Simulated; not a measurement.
# Ca8Bi4, PBE: a self-consistent calculation at fixed positions

Program: an electronic-structure code (development build), plane waves with its own PAW datasets. The cell is a slab in vacuum. It was generated, and needn't be a real material.

## Input

Lengths are in Å, energies in eV and positions fractional. Keys for the starting density, mixing and convergence are left out.

```yaml
crystal:
  lattice:
    - [9.047894, 0.0, 0.0]
    - [-1.237945, 10.698497, 0.0]
    - [0.0, 0.0, 20.22087814]
  atoms:
    - { symbol: Ca, position: [0.004088, 0.416877, 0.42035761] }
    - { symbol: Ca, position: [0.111825, 0.035354, 0.52824654] }
    - { symbol: Ca, position: [0.053716, 0.709726, 0.46839786] }
    - { symbol: Ca, position: [0.162953, 0.330653, 0.57964239] }
    - { symbol: Ca, position: [0.366976, 0.273238, 0.43677779] }
    - { symbol: Ca, position: [0.438916, 0.858636, 0.52550066] }
    - { symbol: Ca, position: [0.686882, 0.591053, 0.43073054] }
    - { symbol: Ca, position: [0.773055, 0.199412, 0.522256] }
    - { symbol: Bi, position: [0.780315, 0.896913, 0.4720796] }
    - { symbol: Bi, position: [0.839214, 0.510177, 0.57154907] }
    - { symbol: Bi, position: [0.351837, 0.541386, 0.48942397] }
    - { symbol: Bi, position: [0.422236, 0.159458, 0.5793271] }
kpoints:
  mp_grid: { grid: [2, 2, 1], shift: [0.5, 0.0, 0.0] }
magnetization:
  spin_polarized: false
scf:
  occupations: { method: fermi_dirac }
  lower_state_search: "off"
hamiltonian:
  pseudopotentials: { kind: paw }
  xc: pbe
efield:
  axis: 3
  dipole_correction: true
  amplitude: -0.25
basis:
  ecutwfc: 420
```

## Result

- Free energy: -64121.7218 eV per cell, -5343.4768 eV per atom (its zero depends on the PAW datasets)
- Energy extrapolated to zero smearing: -64121.5488 eV per cell
- Valence electrons: 140
- k-points at the start of the run: 2
- Spin: not polarised

Electrons near each atom are the smooth valence density's integral over a sphere (radii in Å: Ca 1.40, Bi 1.40). The spheres may overlap, only waves up to 11 Å⁻¹ are summed, and the values aren't ionic charges.

| Atom | Electrons |
|---|---|
| Ca 1 | 8.36 |
| Ca 2 | 8.39 |
| Ca 3 | 8.38 |
| Ca 4 | 8.39 |
| Ca 5 | 8.39 |
| Ca 6 | 8.31 |
| Ca 7 | 8.35 |
| Ca 8 | 8.32 |
| Bi 9 | 12.89 |
| Bi 10 | 12.81 |
| Bi 11 | 12.94 |
| Bi 12 | 12.94 |

Long-wave Fourier components of the smooth valence density, as its integral over the cell times exp(-iG·r), in electrons:

| h k l | d, Å | Re | Im |
|---|---|---|---|
| 0 0 1 | 20.221 | -129 | 5.01 |
| 0 1 0 | 10.698 | -15.2 | -10.4 |
| 0 0 2 | 10.110 | 101 | -7.86 |
| 0 1 1 | 9.457 | 22.0 | 12.5 |
| 0 1 -1 | 9.457 | 3.00 | 2.29 |
| 1 0 0 | 8.988 | 2.12 | -1.61 |
| 1 0 1 | 8.213 | 2.05 | -1.10 |
| 1 0 -1 | 8.213 | -5.60 | 3.99 |
| 0 1 2 | 7.348 | -22.1 | -8.84 |
| 0 1 -2 | 7.348 | 10.9 | 9.27 |
| 1 -1 0 | 7.308 | 6.26 | -4.64 |
| 1 -1 1 | 6.873 | 0.73 | -3.02 |
| 1 -1 -1 | 6.873 | -13.0 | 7.84 |
| 0 0 3 | 6.740 | -65.0 | 7.49 |

This state isn't known to be the ground state.
